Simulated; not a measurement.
# Fe4Cr4P4, r2SCAN: a self-consistent calculation at fixed positions

Program: an electronic-structure code (development build), plane waves with its own PAW datasets. The cell is strained, with displaced atoms. It was generated, and needn't be a real material.

## Input

Lengths are in Å, energies in eV and positions fractional. Keys for the starting density, mixing and convergence are left out.

```yaml
crystal:
  lattice:
    - [5.878349, -0.015725, -0.011108]
    - [-0.009622, 3.540758, -0.005434]
    - [-0.012679, -0.010136, 6.64327]
  atoms:
    - { symbol: Fe, position: [0.132574, 0.178126, 0.551317] }
    - { symbol: Fe, position: [0.384958, 0.728436, 0.032989] }
    - { symbol: Fe, position: [0.663074, 0.272693, 0.935961] }
    - { symbol: Fe, position: [0.848992, 0.731336, 0.42844] }
    - { symbol: Cr, position: [0.028824, 0.279501, 0.176955] }
    - { symbol: Cr, position: [0.461846, 0.772655, 0.714497] }
    - { symbol: Cr, position: [0.540716, 0.296174, 0.308901] }
    - { symbol: Cr, position: [0.986095, 0.813843, 0.859216] }
    - { symbol: P, position: [0.761041, 0.202224, 0.64103] }
    - { symbol: P, position: [0.74172, 0.818742, 0.117358] }
    - { symbol: P, position: [0.268155, 0.248597, 0.866206] }
    - { symbol: P, position: [0.278463, 0.798878, 0.365507] }
kpoints:
  mp_grid: { grid: [3, 5, 3], shift: [0.0, 0.0, 0.5] }
magnetization:
  spin_polarized: false
scf:
  occupations: { method: fermi_dirac }
  lower_state_search: "off"
hamiltonian:
  pseudopotentials: { kind: paw }
  xc: r2scan
basis:
  ecutwfc: 500
```

## Result

- Free energy: -34510.9558 eV per cell, -2875.9130 eV per atom (its zero depends on the PAW datasets)
- Energy extrapolated to zero smearing: -34510.7123 eV per cell
- Valence electrons: 140
- k-points at the start of the run: 23
- Spin: not polarised

Electrons near each atom are the smooth valence density's integral over a sphere (radii in Å: Fe 1.40, Cr 1.40, P 1.39). The spheres may overlap, only waves up to 11 Å⁻¹ are summed, and the values aren't ionic charges.

| Atom | Electrons |
|---|---|
| Fe 1 | 16.57 |
| Fe 2 | 16.96 |
| Fe 3 | 17.00 |
| Fe 4 | 16.35 |
| Cr 5 | 13.59 |
| Cr 6 | 13.95 |
| Cr 7 | 13.71 |
| Cr 8 | 13.88 |
| P 9 | 5.45 |
| P 10 | 5.86 |
| P 11 | 5.67 |
| P 12 | 5.35 |

Long-wave Fourier components of the smooth valence density, as its integral over the cell times exp(-iG·r), in electrons:

| h k l | d, Å | Re | Im |
|---|---|---|---|
| 0 0 1 | 6.643 | 7.51 | 0.41 |
| 1 0 0 | 5.878 | -0.73 | 3.01 |
| 1 0 -1 | 4.411 | -17.8 | 3.68 |
| 1 0 1 | 4.394 | -9.66 | -1.49 |
| 0 1 0 | 3.541 | 3.78 | 0.64 |
| 0 0 2 | 3.322 | 11.7 | 10.5 |
| 0 1 -1 | 3.129 | 7.82 | -7.06 |
| 0 1 1 | 3.121 | -17.0 | 12.7 |
| 1 -1 0 | 3.040 | 5.49 | -0.79 |
| 1 1 0 | 3.026 | 10.3 | -8.91 |
| 2 0 0 | 2.939 | 18.9 | -0.22 |
| 1 0 -2 | 2.897 | 26.1 | 1.29 |
| 1 0 2 | 2.887 | -14.6 | -0.94 |
| 1 -1 1 | 2.765 | -25.8 | 4.52 |

This state isn't known to be the ground state.
